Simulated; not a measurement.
# InTl2Sb2S6, PBE with spin-orbit coupling: a self-consistent calculation at fixed positions

Program: an electronic-structure code (development build), plane waves with its own PAW datasets. The cell is a known structure type with other elements put in, at an estimated volume. It was generated, and needn't be a real material.

## Input

Lengths are in Å, energies in eV and positions fractional. Keys for the starting density, mixing and convergence are left out.

```yaml
crystal:
  lattice:
    - [6.880017, 0.0, 0.0]
    - [-3.440009, 5.95827, 0.0]
    - [0.0, 0.0, 7.378509]
  atoms:
    - { symbol: In, position: [0.0, 0.0, 0.0] }
    - { symbol: Tl, position: [0.33333, 0.66667, 0.3823] }
    - { symbol: Tl, position: [0.66667, 0.33333, 0.6177] }
    - { symbol: Sb, position: [0.33333, 0.66667, 0.9266] }
    - { symbol: Sb, position: [0.66667, 0.33333, 0.0734] }
    - { symbol: S, position: [0.2051, 0.3346, 0.7684] }
    - { symbol: S, position: [0.6654, 0.8705, 0.7684] }
    - { symbol: S, position: [0.1295, 0.7949, 0.7684] }
    - { symbol: S, position: [0.7949, 0.6654, 0.2316] }
    - { symbol: S, position: [0.3346, 0.1295, 0.2316] }
    - { symbol: S, position: [0.8705, 0.2051, 0.2316] }
kpoints:
  mp_grid: { grid: [3, 3, 3], shift: [0.0, 0.0, 0.5] }
magnetization:
  noncollinear: true
  spin_orbit: true
scf:
  occupations: { method: fermi_dirac }
hamiltonian:
  pseudopotentials: { kind: paw_fr }
  xc: pbe
basis:
  ecutwfc: 420
```

## Result

- Free energy: -46948.1496 eV per cell, -4268.0136 eV per atom (its zero depends on the PAW datasets)
- Energy extrapolated to zero smearing: -46948.0404 eV per cell
- Valence electrons: 105
- k-points at the start of the run: 8
- Spin: spinor wavefunctions, with every site's spin moment under 0.01 μB

Electrons near each atom are the smooth valence density's integral over a sphere (radii in Å: In 1.40, Tl 1.40, Sb 1.40, S 1.32). The spheres may overlap, only waves up to 11 Å⁻¹ are summed, and the values aren't ionic charges.

| Atom | Electrons |
|---|---|
| In 1 | 11.39 |
| Tl 2 | 11.11 |
| Tl 3 | 11.11 |
| Sb 4 | 13.36 |
| Sb 5 | 13.36 |
| S 6 | 5.33 |
| S 7 | 5.33 |
| S 8 | 5.33 |
| S 9 | 5.33 |
| S 10 | 5.33 |
| S 11 | 5.33 |

Long-wave Fourier components of the smooth valence density, as its integral over the cell times exp(-iG·r), in electrons:

| h k l | d, Å | Re | Im |
|---|---|---|---|
| 0 0 1 | 7.378 | 22.3 | 0.00 |
| 0 1 0 | 5.958 | -7.99 | 0.00 |
| 1 0 0 | 5.958 | -7.99 | 0.00 |
| 1 -1 0 | 5.958 | -7.99 | 0.00 |
| 0 1 1 | 4.636 | 2.54 | 0.00 |
| 0 1 -1 | 4.636 | 11.8 | 0.00 |
| 1 0 1 | 4.636 | 11.8 | 0.00 |
| 1 0 -1 | 4.636 | 2.54 | 0.00 |
| 1 -1 1 | 4.636 | 2.54 | 0.00 |
| 1 -1 -1 | 4.636 | 11.8 | 0.00 |
| 0 0 2 | 3.689 | 2.09 | 0.00 |
| 1 1 0 | 3.440 | 36.7 | 0.00 |
| 1 -2 0 | 3.440 | 36.7 | 0.00 |
| 2 -1 0 | 3.440 | 36.7 | 0.00 |

This state isn't known to be the ground state.
